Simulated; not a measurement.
# Tl3GaCa2O8, r2SCAN: a self-consistent calculation at fixed positions

Program: an electronic-structure code (development build), plane waves with its own PAW datasets. The cell is a crystal's, with a point defect. It was generated, and needn't be a real material.

## Input

Lengths are in Å, energies in eV and positions fractional. Keys for the starting density, mixing and convergence are left out.

```yaml
crystal:
  lattice:
    - [3.30549, -0.021668, 0.05815]
    - [1.688653, -5.516822, 0.037271]
    - [-0.183236, 0.015585, -10.514778]
  atoms:
    - { symbol: Tl, position: [0.274897, 0.296449, 0.928018] }
    - { symbol: Tl, position: [0.585532, 0.748424, 0.444515] }
    - { symbol: Tl, position: [0.645738, 0.637022, 0.078279] }
    - { symbol: Ga, position: [0.316234, 0.255356, 0.566577] }
    - { symbol: Ca, position: [0.137343, 0.758834, 0.753962] }
    - { symbol: Ca, position: [0.865934, 0.217558, 0.233509] }
    - { symbol: O, position: [0.225458, 0.407502, 0.381498] }
    - { symbol: O, position: [0.665947, 0.589807, 0.869519] }
    - { symbol: O, position: [0.745576, 0.579072, 0.594274] }
    - { symbol: O, position: [0.375712, 0.380736, 0.135734] }
    - { symbol: O, position: [0.986035, 0.99566, 0.982219] }
    - { symbol: O, position: [0.053635, 0.931074, 0.511514] }
    - { symbol: O, position: [0.480531, 0.095512, 0.752858] }
    - { symbol: O, position: [0.568723, 0.891854, 0.245126] }
kpoints:
  mp_grid: { grid: [6, 3, 2], shift: [0.0, 0.5, 0.0] }
magnetization:
  spin_polarized: false
scf:
  occupations: { method: fermi_dirac }
  lower_state_search: "off"
hamiltonian:
  pseudopotentials: { kind: paw }
  xc: r2scan
basis:
  ecutwfc: 500
```

## Result

- Free energy: -46353.0928 eV per cell, -3310.9352 eV per atom (its zero depends on the PAW datasets)
- Energy extrapolated to zero smearing: -46353.0764 eV per cell
- Valence electrons: 120
- k-points at the start of the run: 20
- Spin: not polarised

Electrons near each atom are the smooth valence density's integral over a sphere (radii in Å: Tl 1.40, Ga 1.40, Ca 1.40, O 0.95). The spheres may overlap, only waves up to 11 Å⁻¹ are summed, and the values aren't ionic charges.

| Atom | Electrons |
|---|---|
| Tl 1 | 11.31 |
| Tl 2 | 11.93 |
| Tl 3 | 11.39 |
| Ga 4 | 11.64 |
| Ca 5 | 8.60 |
| Ca 6 | 8.94 |
| O 7 | 5.57 |
| O 8 | 5.66 |
| O 9 | 5.76 |
| O 10 | 5.79 |
| O 11 | 5.51 |
| O 12 | 5.73 |
| O 13 | 5.58 |
| O 14 | 5.58 |

Long-wave Fourier components of the smooth valence density, as its integral over the cell times exp(-iG·r), in electrons:

| h k l | d, Å | Re | Im |
|---|---|---|---|
| 0 0 1 | 10.510 | -1.04 | 0.74 |
| 0 1 0 | 5.506 | -6.76 | -1.15 |
| 0 0 2 | 5.255 | 12.7 | -2.59 |
| 0 1 -1 | 4.882 | -3.38 | -6.14 |
| 0 1 1 | 4.872 | -6.89 | -2.43 |
| 0 1 -2 | 3.806 | -3.12 | -1.22 |
| 0 1 2 | 3.796 | -9.77 | 3.19 |
| 0 0 3 | 3.503 | -11.6 | 5.83 |
| 1 1 0 | 3.176 | -14.7 | -4.35 |
| 1 0 0 | 3.153 | -12.5 | -5.10 |
| 1 1 -1 | 3.069 | 14.7 | 2.15 |
| 1 0 -1 | 3.048 | -9.77 | 2.58 |
| 1 1 1 | 3.011 | 1.79 | -3.18 |
| 1 0 1 | 2.993 | 10.7 | 7.88 |

This state isn't known to be the ground state.
